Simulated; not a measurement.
# Cu2I4, PBE: a self-consistent calculation at fixed positions

Program: an electronic-structure code (development build), plane waves with its own PAW datasets. The cell is a known structure type with other elements put in, at an estimated volume. It was generated, and needn't be a real material.

## Input

Lengths are in Å, energies in eV and positions fractional. Keys for the starting density, mixing and convergence are left out.

```yaml
crystal:
  lattice:
    - [4.16225763, 0.0, 6.86361302]
    - [-2.08112882, 3.60462559, 0.0]
    - [4.16225763, 0.0, -6.86361302]
  atoms:
    - { symbol: Cu, position: [0.0, 0.0, 0.0] }
    - { symbol: Cu, position: [0.5, 0.0, 0.5] }
    - { symbol: I, position: [0.4524, 0.3333, 0.2143] }
    - { symbol: I, position: [0.9524, 0.3333, 0.7143] }
    - { symbol: I, position: [0.0476, 0.6667, 0.2857] }
    - { symbol: I, position: [0.5476, 0.6667, 0.7857] }
kpoints:
  mp_grid: { grid: [3, 5, 3], shift: [0.5, 0.0, 0.5] }
magnetization:
  spin_polarized: true
  magnetic_field: -128.35
scf:
  occupations: { method: fermi_dirac, width: 0.0356 }
hamiltonian:
  pseudopotentials: { kind: paw }
  xc: pbe
basis:
  ecutwfc: 420
```

## Result

- Free energy: -43301.9529 eV per cell, -7216.9922 eV per atom (its zero depends on the PAW datasets)
- Energy extrapolated to zero smearing: -43301.9380 eV per cell
- Valence electrons: 106
- k-points at the start of the run: 23
- Spin: collinear
- Total spin moment of the cell: about -1.9 μB

Electrons near each atom are the smooth valence density's integral over a sphere (radii in Å: Cu 1.40, I 1.40). The spheres may overlap, only waves up to 11 Å⁻¹ are summed, and the values aren't ionic charges. The spin moments are the program's own, from other spheres that don't overlap.

| Atom | Electrons | Spin moment, μB |
|---|---|---|
| Cu 1 | 18.06 | -0.31 |
| Cu 2 | 18.06 | -0.31 |
| I 3 | 15.00 | -0.22 |
| I 4 | 15.00 | -0.22 |
| I 5 | 15.00 | -0.22 |
| I 6 | 15.00 | -0.22 |

Long-wave Fourier components of the smooth valence density, as its integral over the cell times exp(-iG·r), in electrons:

| h k l | d, Å | Re | Im |
|---|---|---|---|
| 1 0 -1 | 6.864 | 40.2 | 0.00 |
| 0 1 0 | 3.605 | 7.94 | 0.00 |
| 1 -1 1 | 3.605 | 7.92 | 0.00 |
| 1 0 1 | 3.605 | 7.94 | 0.00 |
| 2 0 -2 | 3.432 | -13.7 | 0.00 |
| 1 1 -1 | 3.191 | -8.53 | 0.00 |
| 1 -1 -1 | 3.191 | 64.8 | 0.00 |
| 0 1 -2 | 3.191 | 64.8 | 0.00 |
| 2 -1 0 | 3.191 | -8.52 | 0.00 |
| 0 0 2 | 3.191 | -8.53 | 0.00 |
| 2 0 0 | 3.191 | 64.8 | 0.00 |
| 2 1 -2 | 2.486 | 38.6 | 0.00 |
| 2 -1 -2 | 2.486 | 47.3 | 0.00 |
| 1 1 -3 | 2.486 | 47.3 | 0.00 |

This state isn't known to be the ground state.
